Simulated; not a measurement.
# Ag2Hg2As2S6, r2SCAN: a self-consistent calculation at fixed positions

Program: an electronic-structure code (development build), plane waves with its own PAW datasets. The cell is a slab in vacuum. It was generated, and needn't be a real material.

## Input

Lengths are in Å, energies in eV and positions fractional. Keys for the starting density, mixing and convergence are left out.

```yaml
crystal:
  lattice:
    - [6.367055, 0.0, 0.0]
    - [-3.096546, -5.708399, 0.0]
    - [0.0, 0.0, 15.932228]
  atoms:
    - { symbol: Ag, position: [0.472331, 0.443216, 0.375202] }
    - { symbol: Ag, position: [0.186376, 0.190864, 0.141956] }
    - { symbol: Hg, position: [0.54026, 0.865478, 0.12898] }
    - { symbol: Hg, position: [0.138564, 0.773803, 0.363812] }
    - { symbol: As, position: [0.792755, 0.109427, 0.360472] }
    - { symbol: As, position: [0.7916, 0.470632, 0.136993] }
    - { symbol: S, position: [0.796054, 0.784591, 0.307958] }
    - { symbol: S, position: [0.514972, 0.542028, 0.081649] }
    - { symbol: S, position: [0.813504, 0.2673, 0.052604] }
    - { symbol: S, position: [0.518285, 0.078259, 0.273867] }
    - { symbol: S, position: [0.077588, 0.332376, 0.296875] }
    - { symbol: S, position: [0.131566, 0.849871, 0.071134] }
kpoints:
  mp_grid: { grid: [3, 3, 1], shift: [0.0, 0.0, 0.0] }
magnetization:
  spin_polarized: false
scf:
  occupations: { method: fermi_dirac }
  lower_state_search: "off"
hamiltonian:
  pseudopotentials: { kind: paw }
  xc: r2scan
basis:
  ecutwfc: 500
```

## Result

- Free energy: -58024.8589 eV per cell, -4835.4049 eV per atom (its zero depends on the PAW datasets)
- Energy extrapolated to zero smearing: -58024.7989 eV per cell
- Valence electrons: 144
- k-points at the start of the run: 5
- Spin: not polarised

Electrons near each atom are the smooth valence density's integral over a sphere (radii in Å: Ag 1.40, Hg 1.40, As 1.40, S 1.32). The spheres may overlap, only waves up to 11 Å⁻¹ are summed, and the values aren't ionic charges.

| Atom | Electrons |
|---|---|
| Ag 1 | 17.95 |
| Ag 2 | 18.07 |
| Hg 3 | 18.74 |
| Hg 4 | 18.55 |
| As 5 | 14.66 |
| As 6 | 14.50 |
| S 7 | 5.41 |
| S 8 | 5.65 |
| S 9 | 5.62 |
| S 10 | 5.38 |
| S 11 | 5.61 |
| S 12 | 5.21 |

Long-wave Fourier components of the smooth valence density, as its integral over the cell times exp(-iG·r), in electrons:

| h k l | d, Å | Re | Im |
|---|---|---|---|
| 0 0 1 | 15.932 | 10.7 | -103 |
| 0 0 2 | 7.966 | -15.1 | -3.69 |
| 0 1 0 | 5.708 | 2.26 | -3.47 |
| 1 0 0 | 5.597 | -7.34 | 2.26 |
| 1 -1 0 | 5.525 | 2.32 | 0.07 |
| 0 1 1 | 5.374 | 0.63 | -7.58 |
| 0 1 -1 | 5.374 | 7.19 | -0.70 |
| 0 0 3 | 5.311 | 12.1 | -56.1 |
| 1 0 1 | 5.280 | -2.22 | 8.83 |
| 1 0 -1 | 5.280 | -4.47 | -0.37 |
| 1 -1 1 | 5.220 | -0.28 | 0.42 |
| 1 -1 -1 | 5.220 | -2.33 | 5.08 |
| 0 1 2 | 4.640 | -11.5 | -1.66 |
| 0 1 -2 | 4.640 | 0.87 | 8.31 |

This state isn't known to be the ground state.
